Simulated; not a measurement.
# Bi4O2, PBE: a self-consistent calculation at fixed positions

Program: an electronic-structure code (development build), plane waves with its own PAW datasets. The cell is a known structure type with other elements put in, at an estimated volume. It was generated, and needn't be a real material.

## Input

Lengths are in Å, energies in eV and positions fractional. Keys for the starting density, mixing and convergence are left out.

```yaml
crystal:
  lattice:
    - [1.787107, 3.095354, 0.0]
    - [-1.787107, 3.095354, 0.0]
    - [0.0, -2.063569, 12.822165]
  atoms:
    - { symbol: Bi, position: [0.29, 0.29, 0.87] }
    - { symbol: Bi, position: [0.71, 0.71, 0.13] }
    - { symbol: Bi, position: [0.123, 0.123, 0.369] }
    - { symbol: Bi, position: [0.877, 0.877, 0.631] }
    - { symbol: O, position: [0.417, 0.417, 0.251] }
    - { symbol: O, position: [0.583, 0.583, 0.749] }
kpoints:
  mp_grid: { grid: [6, 6, 2], shift: [0.0, 0.0, 0.5] }
magnetization:
  spin_polarized: false
scf:
  occupations: { method: fermi_dirac }
  lower_state_search: "off"
hamiltonian:
  pseudopotentials: { kind: paw }
  xc: pbe
basis:
  ecutwfc: 420
```

## Result

- Free energy: -50717.2515 eV per cell, -8452.8752 eV per atom (its zero depends on the PAW datasets)
- Energy extrapolated to zero smearing: -50717.2042 eV per cell
- Valence electrons: 72
- k-points at the start of the run: 21
- Spin: not polarised

Electrons near each atom are the smooth valence density's integral over a sphere (radii in Å: Bi 1.40, O 0.95). The spheres may overlap, only waves up to 11 Å⁻¹ are summed, and the values aren't ionic charges.

| Atom | Electrons |
|---|---|
| Bi 1 | 12.64 |
| Bi 2 | 12.64 |
| Bi 3 | 12.64 |
| Bi 4 | 12.64 |
| O 5 | 5.51 |
| O 6 | 5.51 |

Long-wave Fourier components of the smooth valence density, as its integral over the cell times exp(-iG·r), in electrons:

| h k l | d, Å | Re | Im |
|---|---|---|---|
| 0 0 1 | 12.822 | 0.06 | 0.00 |
| 0 0 2 | 6.411 | -14.7 | 0.00 |
| 0 0 3 | 4.274 | 0.43 | 0.00 |
| 0 0 4 | 3.205 | -24.1 | 0.00 |
| 0 1 0 | 3.085 | -0.26 | 0.00 |
| 1 0 0 | 3.085 | -0.26 | 0.00 |
| 1 1 -1 | 3.085 | -0.26 | 0.00 |
| 0 1 -1 | 3.056 | -9.05 | 0.00 |
| 1 0 -1 | 3.056 | -9.05 | 0.00 |
| 1 1 0 | 3.056 | -9.04 | 0.00 |
| 0 1 1 | 2.946 | -11.4 | 0.00 |
| 1 1 -2 | 2.946 | -11.4 | 0.00 |
| 1 0 1 | 2.946 | -11.4 | 0.00 |
| 0 1 -2 | 2.872 | -17.9 | 0.00 |

This state isn't known to be the ground state.
